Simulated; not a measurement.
# ReLiCe, PBE: a self-consistent calculation at fixed positions

Program: an electronic-structure code (development build), plane waves with its own PAW datasets. The cell is a known structure type with other elements put in, then strained and with its atoms displaced. It was generated, and needn't be a real material.

## Input

Lengths are in Å, energies in eV and positions fractional. Keys for the starting density, mixing and convergence are left out.

```yaml
crystal:
  lattice:
    - [0.025818, 3.360079, 3.33316]
    - [3.338126, 0.009369, 3.349609]
    - [3.315677, 3.354079, 0.031818]
  atoms:
    - { symbol: Re, position: [0.988159, 0.006005, 0.998691] }
    - { symbol: Li, position: [0.27503, 0.238028, 0.225117] }
    - { symbol: Ce, position: [0.465193, 0.452211, 0.530693] }
kpoints:
  mp_grid: { grid: [5, 5, 5], shift: [0.0, 0.5, 0.5] }
magnetization:
  spin_polarized: false
scf:
  occupations: { method: fermi_dirac, width: 0.0189 }
  lower_state_search: "off"
hamiltonian:
  pseudopotentials: { kind: paw }
  xc: pbe
basis:
  ecutwfc: 420
```

## Result

- Free energy: -17645.0869 eV per cell, -5881.6956 eV per atom (its zero depends on the PAW datasets)
- Energy extrapolated to zero smearing: -17645.0834 eV per cell
- Valence electrons: 30
- k-points at the start of the run: 63
- Spin: not polarised

Electrons near each atom are the smooth valence density's integral over a sphere (radii in Å: Re 1.40, Li 1.40, Ce 1.40). The spheres may overlap, only waves up to 11 Å⁻¹ are summed, and the values aren't ionic charges.

| Atom | Electrons |
|---|---|
| Re 1 | 13.31 |
| Li 2 | 3.04 |
| Ce 3 | 9.31 |

Long-wave Fourier components of the smooth valence density, as its integral over the cell times exp(-iG·r), in electrons:

| h k l | d, Å | Re | Im |
|---|---|---|---|
| 1 1 1 | 3.872 | 4.05 | 0.49 |
| 0 1 0 | 3.857 | 4.29 | -4.49 |
| 1 0 0 | 3.832 | 3.64 | -2.75 |
| 0 0 1 | 3.822 | 4.32 | -0.77 |
| 1 0 1 | 3.352 | 12.5 | 0.90 |
| 1 1 0 | 3.325 | 11.7 | 3.11 |
| 0 1 1 | 3.314 | 12.4 | -0.17 |
| 2 1 1 | 2.366 | 9.90 | 2.01 |
| 1 2 1 | 2.364 | 9.82 | 1.89 |
| 1 1 2 | 2.358 | 10.2 | 1.04 |
| 1 -1 0 | 2.356 | 10.3 | 0.08 |
| 0 1 -1 | 2.355 | 9.97 | 0.88 |
| 1 0 -1 | 2.330 | 9.78 | 0.95 |
| 2 1 2 | 2.024 | 3.21 | -1.43 |

This state isn't known to be the ground state.
